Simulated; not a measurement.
# Cl8Rb8Mg, LDA: a self-consistent calculation at fixed positions

Program: an electronic-structure code (development build), plane waves with its own PAW datasets. The cell is a crystal's, with a point defect. It was generated, and needn't be a real material.

## Input

Lengths are in Å, energies in eV and positions fractional. Keys for the starting density, mixing and convergence are left out.

```yaml
crystal:
  lattice:
    - [-6.711891, 0.080603, 0.020869]
    - [3.426114, -6.728224, 3.344655]
    - [-3.467852, 6.767897, 10.155048]
  atoms:
    - { symbol: Cl, position: [0.224157, 0.852585, 0.381194] }
    - { symbol: Cl, position: [0.962535, 0.717146, 0.741566] }
    - { symbol: Cl, position: [0.234619, 0.371222, 0.891379] }
    - { symbol: Cl, position: [0.454806, 0.002192, 0.025441] }
    - { symbol: Cl, position: [0.750182, 0.616602, 0.103833] }
    - { symbol: Cl, position: [0.017546, 0.250293, 0.249497] }
    - { symbol: Cl, position: [0.519525, 0.519793, 0.512364] }
    - { symbol: Cl, position: [0.759014, 0.149905, 0.637227] }
    - { symbol: Rb, position: [0.977514, 0.96612, 0.005051] }
    - { symbol: Rb, position: [0.991651, 0.491323, 0.495596] }
    - { symbol: Rb, position: [0.471528, 0.759417, 0.767742] }
    - { symbol: Rb, position: [0.232046, 0.595857, 0.137448] }
    - { symbol: Rb, position: [0.480458, 0.23281, 0.251939] }
    - { symbol: Rb, position: [0.760511, 0.880826, 0.368944] }
    - { symbol: Rb, position: [0.24168, 0.107916, 0.621682] }
    - { symbol: Rb, position: [0.765525, 0.372677, 0.862431] }
    - { symbol: Mg, position: [0.147435, 0.924116, 0.17293] }
kpoints:
  mp_grid: { grid: [3, 3, 2], shift: [0.0, 0.0, 0.5] }
magnetization:
  spin_polarized: false
scf:
  occupations: { method: fermi_dirac }
  lower_state_search: "off"
hamiltonian:
  pseudopotentials: { kind: paw }
  xc: lda
basis:
  ecutwfc: 420
```

## Result

- Free energy: -35646.7975 eV per cell, -2096.8704 eV per atom (its zero depends on the PAW datasets)
- Energy extrapolated to zero smearing: -35646.7904 eV per cell
- Valence electrons: 138
- k-points at the start of the run: 9
- Spin: not polarised

Electrons near each atom are the smooth valence density's integral over a sphere (radii in Å: Cl 1.28, Rb 1.40, Mg 1.40). The spheres may overlap, only waves up to 11 Å⁻¹ are summed, and the values aren't ionic charges.

| Atom | Electrons |
|---|---|
| Cl 1 | 6.17 |
| Cl 2 | 6.17 |
| Cl 3 | 6.16 |
| Cl 4 | 6.23 |
| Cl 5 | 6.18 |
| Cl 6 | 6.18 |
| Cl 7 | 6.15 |
| Cl 8 | 6.17 |
| Rb 9 | 7.48 |
| Rb 10 | 7.45 |
| Rb 11 | 7.43 |
| Rb 12 | 7.48 |
| Rb 13 | 7.48 |
| Rb 14 | 7.46 |
| Rb 15 | 7.43 |
| Rb 16 | 7.46 |
| Mg 17 | 9.21 |

Long-wave Fourier components of the smooth valence density, as its integral over the cell times exp(-iG·r), in electrons:

| h k l | d, Å | Re | Im |
|---|---|---|---|
| 0 0 1 | 12.083 | 5.26 | -9.31 |
| 0 1 0 | 7.427 | 6.24 | 4.92 |
| 0 1 -1 | 6.696 | -0.04 | 11.5 |
| 1 -1 1 | 6.058 | -4.97 | -7.51 |
| 0 0 2 | 6.042 | -5.41 | -9.10 |
| 0 1 1 | 6.013 | 6.77 | -7.02 |
| 1 0 0 | 5.942 | 9.93 | -7.93 |
| 1 -1 0 | 5.873 | -0.01 | -11.2 |
| 1 0 1 | 5.847 | -8.41 | -9.42 |
| 1 -1 2 | 5.050 | -6.73 | -0.08 |
| 0 1 -2 | 4.989 | -6.61 | 7.37 |
| 1 0 -1 | 4.934 | 11.2 | 0.59 |
| 1 0 2 | 4.773 | -8.38 | 0.99 |
| 1 -1 -1 | 4.744 | 8.27 | 0.50 |

This state isn't known to be the ground state.
